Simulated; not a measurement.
# B2C4N2, a composed functional: a self-consistent calculation at fixed positions

Program: an electronic-structure code (development build), plane waves with its own PAW datasets. The cell is strained, with displaced atoms. It was generated, and needn't be a real material.

## Input

Lengths are in Å, energies in eV and positions fractional. Keys for the starting density, mixing and convergence are left out.

```yaml
crystal:
  lattice:
    - [2.564396, -0.000361, -0.001428]
    - [-0.000715, 5.080753, -0.005477]
    - [-0.002026, -0.003925, 3.646216]
  atoms:
    - { symbol: B, position: [0.489622, 0.001417, 0.102748] }
    - { symbol: B, position: [0.470031, 0.503306, 0.136159] }
    - { symbol: C, position: [0.98614, 0.994869, 0.862277] }
    - { symbol: C, position: [0.991119, 0.485468, 0.866357] }
    - { symbol: C, position: [0.004234, 0.246923, 0.636108] }
    - { symbol: C, position: [0.987389, 0.752441, 0.623813] }
    - { symbol: "N", position: [0.492888, 0.244667, 0.362725] }
    - { symbol: "N", position: [0.505971, 0.760609, 0.378911] }
kpoints:
  mp_grid: { grid: [5, 2, 3], shift: [0, 0, 0] }
magnetization:
  spin_polarized: false
scf:
  occupations: { method: fermi_dirac }
hamiltonian:
  pseudopotentials: { kind: paw }
  xc:
    exchange: pbe
    correlation: pbe
    exx: { coeff: 0.134, omega: 0.208 }
basis:
  ecutwfc: 420
```

## Result

The hybrid ran on the mesh above. Its free energy and density were then corrected to a 7×4×5 mesh, by adding the change that a PBE run showed between the two meshes.

- Free energy: -2084.0033 eV per cell, -260.5004 eV per atom (its zero depends on the PAW datasets)
- Valence electrons: 32
- k-points at the start of the run: 16
- Spin: not polarised

Electrons near each atom are the smooth valence density's integral over a sphere (radii in Å: B 1.15, C 1.06, N 1.02). The spheres may overlap, only waves up to 11 Å⁻¹ are summed, and the values aren't ionic charges.

| Atom | Electrons |
|---|---|
| B 1 | 4.36 |
| B 2 | 4.18 |
| C 3 | 4.82 |
| C 4 | 4.63 |
| C 5 | 4.48 |
| C 6 | 4.48 |
| N 7 | 5.35 |
| N 8 | 5.41 |

Long-wave Fourier components of the smooth valence density, as the integral over the cell of the density times exp(-iG·r), in electrons:

| h k l | d, Å | Re | Im |
|---|---|---|---|
| 0 1 0 | 5.081 | 0.56 | -0.19 |
| 0 0 1 | 3.646 | -2.34 | 0.31 |
| 0 1 -1 | 2.965 | -0.11 | -0.51 |
| 0 1 1 | 2.959 | -0.14 | -0.36 |
| 1 0 0 | 2.564 | -0.23 | 0.10 |
| 0 2 0 | 2.540 | -3.00 | 0.62 |
| 1 -1 0 | 2.290 | 0.17 | 0.26 |
| 1 1 0 | 2.289 | -0.55 | 0.05 |
| 1 0 -1 | 2.099 | 2.65 | -8.40 |
| 1 0 1 | 2.096 | 1.97 | 8.33 |
| 0 2 -1 | 2.087 | 7.99 | -2.52 |
| 0 2 1 | 2.082 | 7.59 | 2.76 |
| 1 1 -1 | 1.940 | -0.03 | -0.08 |
| 1 -1 -1 | 1.939 | 0.06 | -0.09 |

This state isn't known to be the ground state.
